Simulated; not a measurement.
# Er2Cl6, r2SCAN +U: a self-consistent calculation at fixed positions

Program: an electronic-structure code (development build), plane waves with its own PAW datasets. The cell is strained, with displaced atoms. It was generated, and needn't be a real material.

## Input

Lengths are in Å, energies in eV and positions fractional. Keys for the starting density, mixing and convergence are left out.

```yaml
crystal:
  lattice:
    - [3.62721, 5.726424, 0.223283]
    - [3.3832, -5.585074, -0.106379]
    - [2.215843, -0.119008, -6.012786]
  atoms:
    - { symbol: Er, position: [0.193305, 0.850151, 0.985096] }
    - { symbol: Er, position: [0.818525, 0.172422, 0.999091] }
    - { symbol: Cl, position: [0.232335, 0.249782, 0.764861] }
    - { symbol: Cl, position: [0.74812, 0.762677, 0.258333] }
    - { symbol: Cl, position: [0.428703, 0.054505, 0.245068] }
    - { symbol: Cl, position: [0.93219, 0.557776, 0.748389] }
    - { symbol: Cl, position: [0.574831, 0.937382, 0.765192] }
    - { symbol: Cl, position: [0.080483, 0.42403, 0.233245] }
kpoints:
  mp_grid: { grid: [3, 3, 3], shift: [0.5, 0.0, 0.5] }
magnetization:
  spin_polarized: true
scf:
  occupations: { method: gaussian, width: 0.0237 }
hamiltonian:
  pseudopotentials: { kind: paw }
  xc: r2scan
  hubbard:
    projectors: all-electron-ortho-atomic
    sites: [{ species: Er, l: f, u_eff: 2.39 }]
basis:
  ecutwfc: 500
```

## Result

- Free energy: -30720.1624 eV per cell, -3840.0203 eV per atom (its zero depends on the PAW datasets)
- Energy extrapolated to zero smearing: -30720.1624 eV per cell
- Valence electrons: 86
- k-points at the start of the run: 14
- Spin: collinear
- Total spin moment of the cell: about 0.0 μB

Electrons near each atom are the smooth valence density's integral over a sphere (radii in Å: Er 1.40, Cl 1.28). The spheres may overlap, only waves up to 11 Å⁻¹ are summed, and the values aren't ionic charges. The spin moments are the program's own, from other spheres that don't overlap.

| Atom | Electrons | Spin moment, μB |
|---|---|---|
| Er 1 | 19.71 | -2.98 |
| Er 2 | 19.84 | 2.97 |
| Cl 3 | 6.26 | 0.00 |
| Cl 4 | 6.22 | 0.00 |
| Cl 5 | 6.28 | 0.00 |
| Cl 6 | 6.31 | 0.00 |
| Cl 7 | 6.30 | 0.00 |
| Cl 8 | 6.26 | 0.00 |

Long-wave Fourier components of the smooth valence density, as its integral over the cell times exp(-iG·r), in electrons:

| h k l | d, Å | Re | Im |
|---|---|---|---|
| 0 0 1 | 6.042 | 39.6 | 1.79 |
| 1 0 0 | 5.855 | 15.0 | -0.74 |
| 1 -1 0 | 5.646 | -25.2 | 1.50 |
| 0 1 0 | 5.565 | 20.3 | -1.77 |
| 0 1 1 | 4.912 | 20.4 | -2.19 |
| 1 0 1 | 4.904 | 16.3 | 0.24 |
| 1 -1 -1 | 4.244 | -21.8 | 1.68 |
| 1 -1 1 | 4.015 | -18.3 | -1.26 |
| 1 0 -1 | 3.738 | 9.89 | -2.54 |
| 0 1 -1 | 3.582 | 15.8 | -2.26 |
| 1 1 1 | 3.416 | 29.8 | -1.82 |
| 2 -1 0 | 3.356 | -28.8 | 0.34 |
| 1 1 0 | 3.305 | 5.75 | -3.71 |
| 1 -2 0 | 3.192 | -29.9 | -3.20 |

This state isn't known to be the ground state. An open f shell has many self-consistent states, and a run often ends in a higher one.
